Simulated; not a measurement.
# As2Li2O6, r2SCAN: a self-consistent calculation at fixed positions

Program: an electronic-structure code (development build), plane waves with its own PAW datasets. The cell is strained, with displaced atoms. It was generated, and needn't be a real material.

## Input

Lengths are in Å, energies in eV and positions fractional. Keys for the starting density, mixing and convergence are left out.

```yaml
crystal:
  lattice:
    - [2.357202, 4.068012, -0.01746]
    - [-2.334095, 4.054671, -0.009704]
    - [-0.015343, -2.723012, 4.629974]
  atoms:
    - { symbol: As, position: [0.323872, 0.341542, 0.004771] }
    - { symbol: As, position: [0.674592, 0.650665, 0.983327] }
    - { symbol: Li, position: [0.122029, 0.13149, 0.407895] }
    - { symbol: Li, position: [0.878387, 0.852733, 0.573127] }
    - { symbol: O, position: [0.277836, 0.561666, 0.788853] }
    - { symbol: O, position: [0.920677, 0.296777, 0.766711] }
    - { symbol: O, position: [0.530858, 0.947908, 0.766009] }
    - { symbol: O, position: [0.721172, 0.420432, 0.217216] }
    - { symbol: O, position: [0.080519, 0.69319, 0.210737] }
    - { symbol: O, position: [0.444644, 0.070366, 0.210117] }
kpoints:
  mp_grid: { grid: [5, 5, 4], shift: [0.5, 0.0, 0.5] }
magnetization:
  spin_polarized: false
scf:
  occupations: { method: fermi_dirac }
  lower_state_search: "off"
hamiltonian:
  pseudopotentials: { kind: paw }
  xc: r2scan
basis:
  ecutwfc: 500
```

## Result

- Free energy: -13551.6633 eV per cell, -1355.1663 eV per atom (its zero depends on the PAW datasets)
- Energy extrapolated to zero smearing: -13551.6633 eV per cell
- Valence electrons: 72
- k-points at the start of the run: 50
- Spin: not polarised

Electrons near each atom are the smooth valence density's integral over a sphere (radii in Å: As 1.40, Li 1.40, O 0.95). The spheres may overlap, only waves up to 11 Å⁻¹ are summed, and the values aren't ionic charges.

| Atom | Electrons |
|---|---|
| As 1 | 17.30 |
| As 2 | 16.39 |
| Li 3 | 3.76 |
| Li 4 | 3.52 |
| O 5 | 5.92 |
| O 6 | 5.94 |
| O 7 | 5.86 |
| O 8 | 5.86 |
| O 9 | 5.98 |
| O 10 | 5.89 |

Long-wave Fourier components of the smooth valence density, as the integral over the cell of the density times exp(-iG·r), in electrons:

| h k l | d, Å | Re | Im |
|---|---|---|---|
| 0 0 1 | 4.621 | 26.2 | 0.90 |
| 1 1 -1 | 3.904 | -12.8 | 1.40 |
| 1 0 0 | 3.901 | -9.75 | -0.84 |
| 0 1 0 | 3.889 | -12.9 | -1.36 |
| 1 0 -1 | 3.521 | -12.2 | -0.33 |
| 0 1 -1 | 3.499 | -13.8 | -0.01 |
| 1 1 0 | 3.494 | -12.8 | -0.13 |
| 1 1 -2 | 2.645 | -12.0 | 0.08 |
| 0 1 1 | 2.633 | -13.9 | -0.53 |
| 1 0 1 | 2.631 | -11.1 | -1.43 |
| 2 1 -1 | 2.351 | 10.9 | -0.19 |
| 1 -1 0 | 2.346 | 6.30 | -0.99 |
| 1 2 -1 | 2.339 | 10.0 | 0.25 |
| 0 0 2 | 2.310 | -2.24 | -0.32 |

This state isn't known to be the ground state.
